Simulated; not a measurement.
# Cu2B2Pr2, a composed functional +U: a self-consistent calculation at fixed positions

Program: an electronic-structure code (development build), plane waves with its own PAW datasets. The cell is a known structure type with other elements put in, at an estimated volume. It was generated, and needn't be a real material.

## Input

Lengths are in Å, energies in eV and positions fractional. Keys for the starting density, mixing and convergence are left out.

```yaml
crystal:
  lattice:
    - [1.991207, 3.448871, 0.0]
    - [-1.991207, 3.448871, 0.0]
    - [0.0, 0.0, 7.123392]
  atoms:
    - { symbol: Cu, position: [0.3333, 0.3334, 0.25], spin: 1.0 }
    - { symbol: Cu, position: [0.6666, 0.6667, 0.75], spin: 1.0 }
    - { symbol: B, position: [0.3333, 0.3334, 0.75] }
    - { symbol: B, position: [0.6666, 0.6667, 0.25] }
    - { symbol: Pr, position: [0.0, 0.0, 0.0], spin: -2.0 }
    - { symbol: Pr, position: [0.0, 0.0, 0.5], spin: -2.0 }
kpoints:
  mp_grid: { grid: [5, 5, 3], shift: [0.0, 0.0, 0.5] }
magnetization:
  spin_polarized: true
scf:
  occupations: { method: fermi_dirac }
hamiltonian:
  pseudopotentials: { kind: paw }
  xc: { exchange: rpbe, correlation: pbe }
  hubbard:
    sites:
      - { species: Cu, l: d, u_eff: 1.4 }
      - { species: Pr, l: f, u_eff: 6.57 }
    projectors: all-electron-ortho-atomic
basis:
  ecutwfc: 420
```

## Result

- Free energy: -27461.1558 eV per cell, -4576.8593 eV per atom (its zero depends on the PAW datasets)
- Energy extrapolated to zero smearing: -27461.0708 eV per cell
- Valence electrons: 70
- k-points at the start of the run: 18
- Spin: collinear
- Total spin moment of the cell: about -5.0 μB

Electrons near each atom are the smooth valence density's integral over a sphere (radii in Å: Cu 1.40, B 1.15, Pr 1.40). The spheres may overlap, only waves up to 11 Å⁻¹ are summed, and the values aren't ionic charges. The spin moments are the program's own, from other spheres that don't overlap.

| Atom | Electrons | Spin moment, μB |
|---|---|---|
| Cu 1 | 18.80 | -0.04 |
| Cu 2 | 18.80 | -0.04 |
| B 3 | 2.54 | -0.12 |
| B 4 | 2.54 | -0.12 |
| Pr 5 | 10.47 | -2.02 |
| Pr 6 | 10.47 | -2.02 |

Long-wave Fourier components of the smooth valence density, as its integral over the cell times exp(-iG·r), in electrons:

| h k l | d, Å | Re | Im |
|---|---|---|---|
| 0 0 2 | 3.562 | -21.0 | 0.00 |
| 0 1 0 | 3.449 | -3.77 | 0.01 |
| 1 0 0 | 3.449 | -3.77 | -0.01 |
| 1 1 0 | 3.449 | -3.76 | 0.00 |
| 0 1 1 | 3.104 | -23.1 | 0.01 |
| 0 1 -1 | 3.104 | 23.1 | -0.01 |
| 1 0 1 | 3.104 | -23.1 | -0.01 |
| 1 0 -1 | 3.104 | 23.1 | 0.01 |
| 1 1 1 | 3.104 | 23.1 | 0.00 |
| 1 1 -1 | 3.104 | -23.1 | 0.00 |
| 0 1 2 | 2.478 | 22.2 | 0.00 |
| 0 1 -2 | 2.478 | 22.2 | 0.00 |
| 1 0 2 | 2.478 | 22.2 | 0.00 |
| 1 0 -2 | 2.478 | 22.2 | 0.00 |

This state isn't known to be the ground state. An open f shell has many self-consistent states, and a run often ends in a higher one.
